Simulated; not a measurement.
# As4Ge4, r2SCAN: a self-consistent calculation at fixed positions

Program: an electronic-structure code (development build), plane waves with its own PAW datasets. The cell is strained, with displaced atoms. It was generated, and needn't be a real material.

## Input

Lengths are in Å, energies in eV and positions fractional. Keys for the starting density, mixing and convergence are left out.

```yaml
crystal:
  lattice:
    - [-1.783394, 1.825017, 2.79106]
    - [5.728761, 1.691618, 3.117192]
    - [1.649995, 5.44436, -2.856486]
  atoms:
    - { symbol: As, position: [0.875482, 0.205237, 0.276704] }
    - { symbol: As, position: [0.446851, 0.715397, 0.272606] }
    - { symbol: As, position: [0.378481, 0.20703, 0.781915] }
    - { symbol: As, position: [0.897298, 0.699286, 0.815965] }
    - { symbol: Ge, position: [0.02811, 0.003003, 0.986956] }
    - { symbol: Ge, position: [0.472087, 0.493684, 0.008037] }
    - { symbol: Ge, position: [0.480398, 0.011619, 0.494382] }
    - { symbol: Ge, position: [0.987108, 0.463991, 0.496165] }
kpoints:
  mp_grid: { grid: [5, 3, 3], shift: [0.5, 0.0, 0.5] }
magnetization:
  spin_polarized: false
scf:
  occupations: { method: fermi_dirac, width: 0.1204 }
  lower_state_search: "off"
hamiltonian:
  pseudopotentials: { kind: paw }
  xc: r2scan
basis:
  ecutwfc: 500
```

## Result

- Free energy: -36668.0094 eV per cell, -4583.5012 eV per atom (its zero depends on the PAW datasets)
- Energy extrapolated to zero smearing: -36667.9557 eV per cell
- Valence electrons: 116
- k-points at the start of the run: 23
- Spin: not polarised

Electrons near each atom are the smooth valence density's integral over a sphere (radii in Å: As 1.40, Ge 1.40). The spheres may overlap, only waves up to 11 Å⁻¹ are summed, and the values aren't ionic charges.

| Atom | Electrons |
|---|---|
| As 1 | 14.29 |
| As 2 | 14.05 |
| As 3 | 14.35 |
| As 4 | 14.09 |
| Ge 5 | 13.10 |
| Ge 6 | 13.05 |
| Ge 7 | 12.95 |
| Ge 8 | 12.85 |

Long-wave Fourier components of the smooth valence density, as the integral over the cell of the density times exp(-iG·r), in electrons:

| h k l | d, Å | Re | Im |
|---|---|---|---|
| 0 1 0 | 6.544 | 0.48 | -4.43 |
| 0 0 1 | 6.189 | 3.88 | -1.44 |
| 0 1 1 | 5.125 | -0.31 | 5.91 |
| 0 1 -1 | 4.054 | -2.35 | 4.78 |
| 1 0 0 | 3.768 | -1.76 | -0.94 |
| 1 1 0 | 3.374 | -2.96 | -6.14 |
| 1 0 -1 | 3.302 | -3.37 | -6.90 |
| 0 2 0 | 3.272 | 2.98 | -18.6 |
| 0 2 1 | 3.215 | -0.05 | -3.14 |
| 1 -1 0 | 3.167 | 2.15 | -0.29 |
| 1 0 1 | 3.141 | 7.10 | 1.38 |
| 0 0 2 | 3.095 | 3.10 | 19.6 |
| 0 1 2 | 3.086 | -3.46 | 0.62 |
| 1 1 1 | 3.051 | 6.99 | -20.3 |

This state isn't known to be the ground state.
